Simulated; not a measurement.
# Ru2LiO6Co3, r2SCAN: a self-consistent calculation at fixed positions

Program: an electronic-structure code (development build), plane waves with its own PAW datasets. The cell is a known structure type with other elements put in, then strained and with its atoms displaced. It was generated, and needn't be a real material.

## Input

Lengths are in Å, energies in eV and positions fractional. Keys for the starting density, mixing and convergence are left out.

```yaml
crystal:
  lattice:
    - [2.496559, 4.262888, 0.0221]
    - [2.464714, -4.24447, 0.002069]
    - [1.649302, -0.007697, -5.84564]
  atoms:
    - { symbol: Ru, position: [0.317934, 0.668759, 0.011362] }
    - { symbol: Ru, position: [0.699584, 0.37332, 0.0027] }
    - { symbol: Li, position: [0.009935, 0.996632, 0.015198] }
    - { symbol: O, position: [0.379619, 0.390082, 0.871741] }
    - { symbol: O, position: [0.568425, 0.57444, 0.163971] }
    - { symbol: O, position: [0.739794, 0.116487, 0.840847] }
    - { symbol: O, position: [0.88659, 0.270985, 0.173903] }
    - { symbol: O, position: [0.267401, 0.9121, 0.168382] }
    - { symbol: O, position: [0.041974, 0.690937, 0.849993] }
    - { symbol: Co, position: [0.807181, 0.151506, 0.502435] }
    - { symbol: Co, position: [0.139806, 0.831994, 0.471531] }
    - { symbol: Co, position: [0.511573, 0.470454, 0.501202] }
kpoints:
  mp_grid: { grid: [4, 4, 3], shift: [0.0, 0.0, 0.5] }
magnetization:
  spin_polarized: false
scf:
  occupations: { method: fermi_dirac }
  lower_state_search: "off"
hamiltonian:
  pseudopotentials: { kind: paw }
  xc: r2scan
basis:
  ecutwfc: 500
```

## Result

- Free energy: -30778.8970 eV per cell, -2564.9081 eV per atom (its zero depends on the PAW datasets)
- Energy extrapolated to zero smearing: -30778.6805 eV per cell
- Valence electrons: 122
- k-points at the start of the run: 26
- Spin: not polarised

Electrons near each atom are the smooth valence density's integral over a sphere (radii in Å: Ru 1.40, Li 1.40, O 0.95, Co 1.39). The spheres may overlap, only waves up to 11 Å⁻¹ are summed, and the values aren't ionic charges.

| Atom | Electrons |
|---|---|
| Ru 1 | 17.13 |
| Ru 2 | 18.24 |
| Li 3 | 4.38 |
| O 4 | 5.90 |
| O 5 | 5.99 |
| O 6 | 5.85 |
| O 7 | 6.02 |
| O 8 | 5.99 |
| O 9 | 6.09 |
| Co 10 | 16.53 |
| Co 11 | 16.68 |
| Co 12 | 16.35 |

Long-wave Fourier components of the smooth valence density, as its integral over the cell times exp(-iG·r), in electrons:

| h k l | d, Å | Re | Im |
|---|---|---|---|
| 0 0 1 | 5.854 | 1.69 | -5.16 |
| 1 -1 0 | 4.254 | -13.1 | -6.96 |
| 1 0 0 | 4.183 | -6.97 | 4.37 |
| 0 1 0 | 4.153 | -13.4 | -1.94 |
| 1 0 1 | 3.850 | -9.58 | -3.03 |
| 0 1 1 | 3.838 | -10.6 | 1.45 |
| 1 -1 -1 | 3.449 | -8.51 | 2.08 |
| 1 -1 1 | 3.433 | -12.9 | 4.23 |
| 1 0 -1 | 3.083 | -2.88 | -3.77 |
| 0 1 -1 | 3.065 | -16.4 | 3.57 |
| 0 0 2 | 2.927 | 46.7 | 3.23 |
| 1 0 2 | 2.710 | -2.82 | 6.89 |
| 0 1 2 | 2.710 | -9.62 | 0.98 |
| 1 1 1 | 2.454 | -28.3 | -13.0 |

This state isn't known to be the ground state.
